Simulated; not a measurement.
# Sr2F2Bi2S4, r2SCANh: a self-consistent calculation at fixed positions

Program: an electronic-structure code (development build), plane waves with its own PAW datasets. The cell is strained, with displaced atoms. It was generated, and needn't be a real material.

## Input

Lengths are in Å, energies in eV and positions fractional. Keys for the starting density, mixing and convergence are left out.

```yaml
crystal:
  lattice:
    - [3.961749, 0.008827, 0.05098]
    - [0.008827, 3.969583, -0.025834]
    - [0.17265, -0.087489, 13.31085]
  atoms:
    - { symbol: Sr, position: [0.288742, 0.220935, 0.082116] }
    - { symbol: Sr, position: [0.766575, 0.700784, 0.88366] }
    - { symbol: F, position: [0.705023, 0.306801, 0.977097] }
    - { symbol: F, position: [0.218326, 0.770507, 0.980733] }
    - { symbol: Bi, position: [0.23901, 0.258338, 0.627409] }
    - { symbol: Bi, position: [0.806713, 0.753574, 0.384836] }
    - { symbol: S, position: [0.205053, 0.285502, 0.376315] }
    - { symbol: S, position: [0.757241, 0.76436, 0.590175] }
    - { symbol: S, position: [0.266768, 0.303459, 0.802615] }
    - { symbol: S, position: [0.802316, 0.639441, 0.193744] }
kpoints:
  mp_grid: { grid: [3, 3, 1], shift: [0, 0, 0] }
magnetization:
  spin_polarized: false
scf:
  occupations: { method: fermi_dirac, width: 0.014 }
hamiltonian:
  pseudopotentials: { kind: paw }
  xc: r2scanh
basis:
  ecutwfc: 500
```

## Result

The hybrid ran on the mesh above. Its free energy and density were then corrected to a 5×5×2 mesh, by adding the change that an r2SCAN run showed between the two meshes.

- Free energy: -37183.2559 eV per cell, -3718.3256 eV per atom (its zero depends on the PAW datasets)
- Valence electrons: 88
- k-points at the start of the run: 5
- Spin: not polarised

Electrons near each atom are the smooth valence density's integral over a sphere (radii in Å: Sr 1.40, F 0.96, Bi 1.40, S 1.32). The spheres may overlap, only waves up to 11 Å⁻¹ are summed, and the values aren't ionic charges.

| Atom | Electrons |
|---|---|
| Sr 1 | 8.15 |
| Sr 2 | 8.35 |
| F 3 | 6.86 |
| F 4 | 6.81 |
| Bi 5 | 12.76 |
| Bi 6 | 12.81 |
| S 7 | 5.40 |
| S 8 | 5.36 |
| S 9 | 5.55 |
| S 10 | 5.37 |

Long-wave Fourier components of the smooth valence density, as the integral over the cell of the density times exp(-iG·r), in electrons:

| h k l | d, Å | Re | Im |
|---|---|---|---|
| 0 0 1 | 13.307 | 3.21 | 3.28 |
| 0 0 2 | 6.653 | 13.4 | 4.82 |
| 0 0 3 | 4.436 | 17.8 | 2.95 |
| 0 1 0 | 3.969 | -6.72 | -0.39 |
| 1 0 0 | 3.961 | 4.90 | -0.57 |
| 1 0 1 | 3.823 | 3.63 | -4.25 |
| 0 1 -1 | 3.817 | -10.8 | -1.00 |
| 0 1 1 | 3.790 | 5.80 | -2.22 |
| 1 0 -1 | 3.770 | -13.2 | 1.48 |
| 1 0 2 | 3.443 | -18.3 | 4.30 |
| 0 1 -2 | 3.429 | 19.3 | 3.85 |
| 0 1 2 | 3.389 | -15.7 | -1.06 |
| 1 0 -2 | 3.365 | 15.8 | -3.25 |
| 0 0 4 | 3.327 | -18.2 | 2.94 |

This state isn't known to be the ground state.
